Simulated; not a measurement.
# PbGeSe4Li2, PBE: a self-consistent calculation at fixed positions

Program: an electronic-structure code (development build), plane waves with its own PAW datasets. The cell is a known structure type with other elements put in, then strained and with its atoms displaced. It was generated, and needn't be a real material.

## Input

Lengths are in Å, energies in eV and positions fractional. Keys for the starting density, mixing and convergence are left out.

```yaml
crystal:
  lattice:
    - [-3.315051, 3.207458, 4.074527]
    - [3.22597, -3.118325, 3.924742]
    - [3.526087, 3.329362, -3.999612]
  atoms:
    - { symbol: Pb, position: [0.985262, 0.993609, 0.977809] }
    - { symbol: Ge, position: [0.511533, 0.491307, 0.987008] }
    - { symbol: Se, position: [0.45892, 0.448144, 0.586241] }
    - { symbol: Se, position: [0.509261, 0.137551, 0.967693] }
    - { symbol: Se, position: [0.835869, 0.833273, 0.379344] }
    - { symbol: Se, position: [0.143679, 0.532577, 0.004269] }
    - { symbol: Li, position: [0.742974, 0.276891, 0.479606] }
    - { symbol: Li, position: [0.22506, 0.73352, 0.468023] }
kpoints:
  mp_grid: { grid: [4, 4, 4], shift: [0.5, 0.5, 0.5] }
magnetization:
  spin_polarized: false
scf:
  occupations: { method: fermi_dirac }
  lower_state_search: "off"
hamiltonian:
  pseudopotentials: { kind: paw }
  xc: pbe
basis:
  ecutwfc: 420
```

## Result

- Free energy: -38491.5269 eV per cell, -4811.4409 eV per atom (its zero depends on the PAW datasets)
- Energy extrapolated to zero smearing: -38491.5269 eV per cell
- Valence electrons: 98
- k-points at the start of the run: 32
- Spin: not polarised

Electrons near each atom are the smooth valence density's integral over a sphere (radii in Å: Pb 1.40, Ge 1.40, Se 1.40, Li 1.40). The spheres may overlap, only waves up to 11 Å⁻¹ are summed, and the values aren't ionic charges.

| Atom | Electrons |
|---|---|
| Pb 1 | 11.82 |
| Ge 2 | 13.75 |
| Se 3 | 15.15 |
| Se 4 | 15.39 |
| Se 5 | 15.22 |
| Se 6 | 15.11 |
| Li 7 | 2.81 |
| Li 8 | 2.93 |

Long-wave Fourier components of the smooth valence density, as its integral over the cell times exp(-iG·r), in electrons:

| h k l | d, Å | Re | Im |
|---|---|---|---|
| 1 0 -1 | 5.214 | -9.24 | 0.47 |
| 1 0 0 | 5.115 | -12.4 | 0.15 |
| 0 1 0 | 5.095 | -12.5 | -0.33 |
| 0 1 -1 | 4.998 | -12.0 | -3.88 |
| 0 0 1 | 4.846 | 22.9 | 1.69 |
| 1 -1 0 | 4.546 | 24.3 | -3.70 |
| 1 1 -1 | 3.998 | -4.00 | -1.81 |
| 1 -1 -1 | 3.370 | -15.5 | 0.54 |
| 1 -1 1 | 3.263 | -11.1 | -1.09 |
| 1 1 0 | 3.085 | 13.2 | 35.8 |
| 1 1 -2 | 3.083 | 21.0 | 33.7 |
| 2 0 -1 | 3.051 | 20.7 | -36.3 |
| 0 2 -1 | 2.955 | 20.1 | -35.7 |
| 1 0 -2 | 2.880 | 2.30 | -17.8 |

This state isn't known to be the ground state.
